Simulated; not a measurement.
# Eu2C4, PBE: a self-consistent calculation at fixed positions

Program: an electronic-structure code (development build), plane waves with its own PAW datasets. The cell matches entry 4324731 of the Crystallography Open Database, at 0.970 times its volume per atom.

## Input

Lengths are in Å, energies in eV and positions fractional. Keys for the starting density, mixing and convergence are left out.

```yaml
crystal:
  lattice:
    - [0.0, 0.0, 6.56125575]
    - [-4.10863584, 4.10863584, 0.0]
    - [2.05431792, 2.05431792, -3.28062788]
  atoms:
    - { symbol: Eu, position: [0.0, 0.0, 0.0] }
    - { symbol: Eu, position: [0.5, 0.5, 0.0] }
    - { symbol: C, position: [0.412, 0.0, 0.0] }
    - { symbol: C, position: [0.912, 0.5, 0.0] }
    - { symbol: C, position: [0.088, 0.5, 0.0] }
    - { symbol: C, position: [0.588, 0.0, 0.0] }
kpoints:
  mp_grid: { grid: [4, 3, 6], shift: [0.5, 0.0, 0.0] }
magnetization:
  spin_polarized: true
scf:
  occupations: { method: fermi_dirac }
hamiltonian:
  pseudopotentials: { kind: paw }
  xc: pbe
basis:
  ecutwfc: 420
```

## Result

- Free energy: -18535.6794 eV per cell, -3089.2799 eV per atom (its zero depends on the PAW datasets)
- Energy extrapolated to zero smearing: -18535.6040 eV per cell
- Valence electrons: 50
- k-points at the start of the run: 24
- Spin: collinear
- Total spin moment of the cell: about 13.8 μB

Electrons near each atom are the smooth valence density's integral over a sphere (radii in Å: Eu 1.40, C 1.06). The spheres may overlap, only waves up to 11 Å⁻¹ are summed, and the values aren't ionic charges. The spin moments are the program's own, from other spheres that don't overlap.

| Atom | Electrons | Spin moment, μB |
|---|---|---|
| Eu 1 | 14.70 | 6.62 |
| Eu 2 | 14.70 | 6.62 |
| C 3 | 4.49 | -0.01 |
| C 4 | 4.49 | -0.01 |
| C 5 | 4.49 | -0.01 |
| C 6 | 4.49 | -0.01 |

Long-wave Fourier components of the smooth valence density, as its integral over the cell times exp(-iG·r), in electrons:

| h k l | d, Å | Re | Im |
|---|---|---|---|
| 1 1 -1 | 3.482 | 12.5 | 0.00 |
| 1 -1 -1 | 3.482 | 12.5 | 0.00 |
| 1 1 0 | 3.482 | 12.5 | 0.00 |
| 1 -1 0 | 3.482 | 12.5 | 0.00 |
| 2 0 -1 | 3.281 | 25.2 | 0.00 |
| 0 2 0 | 2.905 | 28.5 | 0.00 |
| 0 0 1 | 2.905 | 28.5 | 0.00 |
| 2 0 -2 | 2.175 | 16.3 | 0.00 |
| 2 2 -1 | 2.175 | 16.3 | 0.00 |
| 2 -2 -1 | 2.175 | 16.3 | 0.00 |
| 2 0 0 | 2.175 | 16.3 | 0.00 |
| 0 2 1 | 2.054 | 18.0 | 0.00 |
| 0 2 -1 | 2.054 | 18.0 | 0.00 |
| 3 1 -2 | 1.931 | 11.5 | 0.00 |

This state isn't known to be the ground state.
